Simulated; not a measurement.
# O3VSm, r2SCAN: a self-consistent calculation at fixed positions

Program: an electronic-structure code (development build), plane waves with its own PAW datasets. The cell matches entry 4124860 of the Crystallography Open Database, at 1.043 times its volume per atom.

## Input

Lengths are in Å, energies in eV and positions fractional. Keys for the starting density, mixing and convergence are left out.

```yaml
crystal:
  lattice:
    - [3.94456, 0.0, 0.0]
    - [0.0, 3.94456, 0.0]
    - [0.0, 0.0, 3.94456]
  atoms:
    - { symbol: O, position: [0.5, 0.5, 0.0] }
    - { symbol: O, position: [0.0, 0.5, 0.5] }
    - { symbol: O, position: [0.5, 0.0, 0.5] }
    - { symbol: V, position: [0.5, 0.5, 0.5] }
    - { symbol: Sm, position: [0.0, 0.0, 0.0] }
kpoints:
  mp_grid: { grid: [5, 5, 5], shift: [0.0, 0.0, 0.0] }
magnetization:
  spin_polarized: false
scf:
  occupations: { method: fermi_dirac, width: 0.0119 }
  lower_state_search: standard
hamiltonian:
  pseudopotentials: { kind: paw }
  xc: r2scan
basis:
  ecutwfc: 500
```

## Result

- Free energy: -12883.2430 eV per cell, -2576.6486 eV per atom (its zero depends on the PAW datasets)
- Energy extrapolated to zero smearing: -12883.2408 eV per cell
- Valence electrons: 47
- k-points at the start of the run: 63 (the crystal's symmetry wasn't imposed)
- Spin: not polarised

Electrons near each atom are the smooth valence density's integral over a sphere (radii in Å: O 0.95, V 1.40, Sm 1.40). The spheres may overlap, only waves up to 11 Å⁻¹ are summed, and the values aren't ionic charges.

| Atom | Electrons |
|---|---|
| O 1 | 5.72 |
| O 2 | 5.72 |
| O 3 | 5.72 |
| V 4 | 13.05 |
| Sm 5 | 13.56 |

Long-wave Fourier components of the smooth valence density, as the integral over the cell of the density times exp(-iG·r), in electrons:

| h k l | d, Å | Re | Im |
|---|---|---|---|
| 0 0 1 | 3.945 | -4.03 | 0.00 |
| 0 1 0 | 3.945 | -4.03 | 0.00 |
| 1 0 0 | 3.945 | -4.03 | 0.00 |
| 0 1 1 | 2.789 | 11.6 | 0.00 |
| 0 1 -1 | 2.789 | 11.6 | 0.00 |
| 1 0 1 | 2.789 | 11.6 | 0.00 |
| 1 0 -1 | 2.789 | 11.6 | 0.00 |
| 1 1 0 | 2.789 | 11.6 | 0.00 |
| 1 -1 0 | 2.789 | 11.6 | 0.00 |
| 1 1 1 | 2.277 | 10.6 | 0.00 |
| 1 1 -1 | 2.277 | 10.6 | 0.00 |
| 1 -1 1 | 2.277 | 10.6 | 0.00 |
| 1 -1 -1 | 2.277 | 10.6 | 0.00 |
| 0 0 2 | 1.972 | 19.5 | 0.00 |

This state isn't known to be the ground state. Spin polarisation was switched off, and a magnetic state may lie much lower.
